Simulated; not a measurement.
# Sn2LaNi2, PBE0: a self-consistent calculation at fixed positions

Program: an electronic-structure code (development build), plane waves with its own PAW datasets. The cell is strained, with displaced atoms. It was generated, and needn't be a real material.

## Input

Lengths are in Å, energies in eV and positions fractional. Keys for the starting density, mixing and convergence are left out.

```yaml
crystal:
  lattice:
    - [-0.006491, 4.481629, 0.012761]
    - [4.418548, -0.006491, -0.009197]
    - [2.216533, 2.222994, -5.040168]
  atoms:
    - { symbol: Sn, position: [0.400831, 0.357505, 0.249635] }
    - { symbol: Sn, position: [0.605418, 0.597258, 0.74195] }
    - { symbol: La, position: [0.964515, 0.965006, 0.058354] }
    - { symbol: Ni, position: [0.785243, 0.178156, 0.493693] }
    - { symbol: Ni, position: [0.343545, 0.774935, 0.477817] }
kpoints:
  mp_grid: { grid: [3, 3, 2], shift: [0, 0, 0] }
magnetization:
  spin_polarized: false
scf:
  occupations: { method: gaussian, width: 0.0571 }
hamiltonian:
  pseudopotentials: { kind: paw }
  xc: pbe0
basis:
  ecutwfc: 420
```

## Result

The hybrid ran on the mesh above. Its free energy and density were then corrected to a 5×5×4 mesh, by adding the change that a PBE run showed between the two meshes.

- Free energy: -29985.6919 eV per cell, -5997.1384 eV per atom (its zero depends on the PAW datasets)
- Valence electrons: 75
- k-points at the start of the run: 10
- Spin: not polarised

Electrons near each atom are the smooth valence density's integral over a sphere (radii in Å: Sn 1.40, La 1.40, Ni 1.38). The spheres may overlap, only waves up to 11 Å⁻¹ are summed, and the values aren't ionic charges.

| Atom | Electrons |
|---|---|
| Sn 1 | 12.65 |
| Sn 2 | 12.64 |
| La 3 | 8.20 |
| Ni 4 | 17.82 |
| Ni 5 | 18.01 |

Long-wave Fourier components of the smooth valence density, as its integral over the cell times exp(-iG·r), in electrons:

| h k l | d, Å | Re | Im |
|---|---|---|---|
| 0 0 1 | 5.042 | -26.0 | -5.60 |
| 1 0 0 | 4.104 | -15.6 | 3.91 |
| 1 0 1 | 4.087 | -1.90 | -2.22 |
| 0 1 1 | 4.053 | -14.9 | -4.98 |
| 0 1 0 | 4.041 | 0.38 | 0.57 |
| 1 -1 0 | 3.151 | -2.80 | 12.0 |
| 1 1 1 | 3.142 | -4.36 | 7.06 |
| 1 0 -1 | 2.696 | 17.1 | -1.49 |
| 1 0 2 | 2.682 | 12.8 | -0.65 |
| 0 1 2 | 2.680 | 18.7 | 2.32 |
| 1 -1 -1 | 2.680 | 24.8 | -14.6 |
| 0 1 -1 | 2.670 | 3.83 | 2.39 |
| 1 1 0 | 2.668 | 27.3 | -4.17 |
| 1 1 2 | 2.665 | 23.6 | -3.35 |

This state isn't known to be the ground state.
